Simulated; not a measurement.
# Tl2Ti2P2S10, PBE: a self-consistent calculation at fixed positions

Program: an electronic-structure code (development build), plane waves with its own PAW datasets. The cell is strained, with displaced atoms. It was generated, and needn't be a real material.

## Input

Lengths are in Å, energies in eV and positions fractional. Keys for the starting density, mixing and convergence are left out.

```yaml
crystal:
  lattice:
    - [6.222094, -0.056384, 0.026957]
    - [-0.300085, 7.009898, 0.046216]
    - [-1.135202, -2.483544, 8.584174]
  atoms:
    - { symbol: Tl, position: [0.281693, 0.307586, 0.542779] }
    - { symbol: Tl, position: [0.724046, 0.688337, 0.45503] }
    - { symbol: Ti, position: [0.507802, 0.279314, 0.998907] }
    - { symbol: Ti, position: [0.498162, 0.731516, 0.001404] }
    - { symbol: P, position: [0.700099, 0.104238, 0.274809] }
    - { symbol: P, position: [0.267396, 0.902462, 0.720471] }
    - { symbol: S, position: [0.407797, 0.051443, 0.163983] }
    - { symbol: S, position: [0.612979, 0.950428, 0.826227] }
    - { symbol: S, position: [0.341995, 0.542048, 0.127507] }
    - { symbol: S, position: [0.662141, 0.463762, 0.869302] }
    - { symbol: S, position: [0.826101, 0.303496, 0.176] }
    - { symbol: S, position: [0.150455, 0.689955, 0.825371] }
    - { symbol: S, position: [0.164845, 0.173985, 0.835775] }
    - { symbol: S, position: [0.856573, 0.826617, 0.177115] }
    - { symbol: S, position: [0.770241, 0.194965, 0.500382] }
    - { symbol: S, position: [0.220564, 0.824954, 0.492597] }
kpoints:
  mp_grid: { grid: [3, 3, 2], shift: [0.0, 0.0, 0.0] }
magnetization:
  spin_polarized: false
scf:
  occupations: { method: fermi_dirac }
  lower_state_search: "off"
hamiltonian:
  pseudopotentials: { kind: paw }
  xc: pbe
basis:
  ecutwfc: 420
```

## Result

- Free energy: -38430.1420 eV per cell, -2401.8839 eV per atom (its zero depends on the PAW datasets)
- Energy extrapolated to zero smearing: -38430.1405 eV per cell
- Valence electrons: 120
- k-points at the start of the run: 10
- Spin: not polarised

Electrons near each atom are the smooth valence density's integral over a sphere (radii in Å: Tl 1.40, Ti 1.40, P 1.39, S 1.32). The spheres may overlap, only waves up to 11 Å⁻¹ are summed, and the values aren't ionic charges.

| Atom | Electrons |
|---|---|
| Tl 1 | 11.13 |
| Tl 2 | 11.13 |
| Ti 3 | 11.30 |
| Ti 4 | 11.15 |
| P 5 | 5.82 |
| P 6 | 5.42 |
| S 7 | 5.67 |
| S 8 | 5.35 |
| S 9 | 5.43 |
| S 10 | 5.41 |
| S 11 | 5.53 |
| S 12 | 5.38 |
| S 13 | 5.43 |
| S 14 | 5.28 |
| S 15 | 5.48 |
| S 16 | 5.46 |

Long-wave Fourier components of the smooth valence density, as its integral over the cell times exp(-iG·r), in electrons:

| h k l | d, Å | Re | Im |
|---|---|---|---|
| 0 0 1 | 8.606 | 10.0 | -0.42 |
| 0 1 0 | 6.742 | 0.00 | -0.33 |
| 0 1 -1 | 6.188 | -1.83 | 0.27 |
| 1 0 0 | 6.154 | -27.0 | 1.01 |
| 1 0 -1 | 5.369 | -35.0 | -0.55 |
| 1 -1 0 | 4.756 | 7.40 | -2.49 |
| 0 1 1 | 4.720 | -1.28 | 0.06 |
| 1 0 1 | 4.708 | -4.80 | 0.87 |
| 1 1 -1 | 4.407 | 6.30 | 0.91 |
| 1 1 0 | 4.361 | -2.69 | 0.98 |
| 1 -1 1 | 4.322 | -4.75 | 1.74 |
| 0 0 2 | 4.303 | 22.8 | 0.50 |
| 0 1 -2 | 4.180 | -5.22 | -0.24 |
| 1 -1 -1 | 4.020 | -10.5 | 0.11 |

This state isn't known to be the ground state.
